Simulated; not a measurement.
# YNaS2, PBEsol: a self-consistent calculation at fixed positions

Program: an electronic-structure code (development build), plane waves with its own PAW datasets. The cell is strained, with displaced atoms. It was generated, and needn't be a real material.

## Input

Lengths are in Å, energies in eV and positions fractional. Keys for the starting density, mixing and convergence are left out.

```yaml
crystal:
  lattice:
    - [3.973197, -0.0118, -0.00216]
    - [-1.996817, 3.305147, 0.081911]
    - [-1.993617, 1.261719, 6.561835]
  atoms:
    - { symbol: "Y", position: [0.478129, 0.499537, 0.485796] }
    - { symbol: Na, position: [0.917195, 0.947182, 0.009614] }
    - { symbol: S, position: [0.265315, 0.855725, 0.73439] }
    - { symbol: S, position: [0.83279, 0.331052, 0.226423] }
kpoints:
  mp_grid: { grid: [5, 6, 3], shift: [0.5, 0.0, 0.5] }
magnetization:
  spin_polarized: false
scf:
  occupations: { method: fermi_dirac, width: 0.0879 }
  lower_state_search: "off"
hamiltonian:
  pseudopotentials: { kind: paw }
  xc: pbesol
basis:
  ecutwfc: 420
```

## Result

- Free energy: -7047.1168 eV per cell, -1761.7792 eV per atom (its zero depends on the PAW datasets)
- Energy extrapolated to zero smearing: -7047.1168 eV per cell
- Valence electrons: 32
- k-points at the start of the run: 46
- Spin: not polarised

Electrons near each atom are the smooth valence density's integral over a sphere (radii in Å: Y 1.40, Na 1.40, S 1.32). The spheres may overlap, only waves up to 11 Å⁻¹ are summed, and the values aren't ionic charges.

| Atom | Electrons |
|---|---|
| Y 1 | 8.94 |
| Na 2 | 8.55 |
| S 3 | 5.42 |
| S 4 | 5.43 |

Long-wave Fourier components of the smooth valence density, as its integral over the cell times exp(-iG·r), in electrons:

| h k l | d, Å | Re | Im |
|---|---|---|---|
| 0 0 1 | 6.528 | -0.50 | -1.27 |
| 1 -1 -1 | 3.376 | -1.19 | 1.13 |
| 1 0 0 | 3.358 | 1.51 | 2.23 |
| 0 0 2 | 3.264 | 6.49 | -1.33 |
| 0 1 0 | 3.225 | 1.25 | 1.91 |
| 1 -1 0 | 3.196 | 6.78 | 0.45 |
| 1 0 -1 | 3.183 | 6.04 | 6.50 |
| 0 1 1 | 3.171 | 6.87 | 5.03 |
| 1 -1 -2 | 2.834 | 15.8 | 1.90 |
| 1 0 1 | 2.821 | 15.2 | 3.08 |
| 0 1 -1 | 2.675 | 13.5 | -0.78 |
| 0 1 2 | 2.584 | 1.36 | 0.63 |
| 1 -1 1 | 2.541 | 2.95 | 0.28 |
| 1 0 -2 | 2.535 | -0.06 | 4.32 |

This state isn't known to be the ground state.
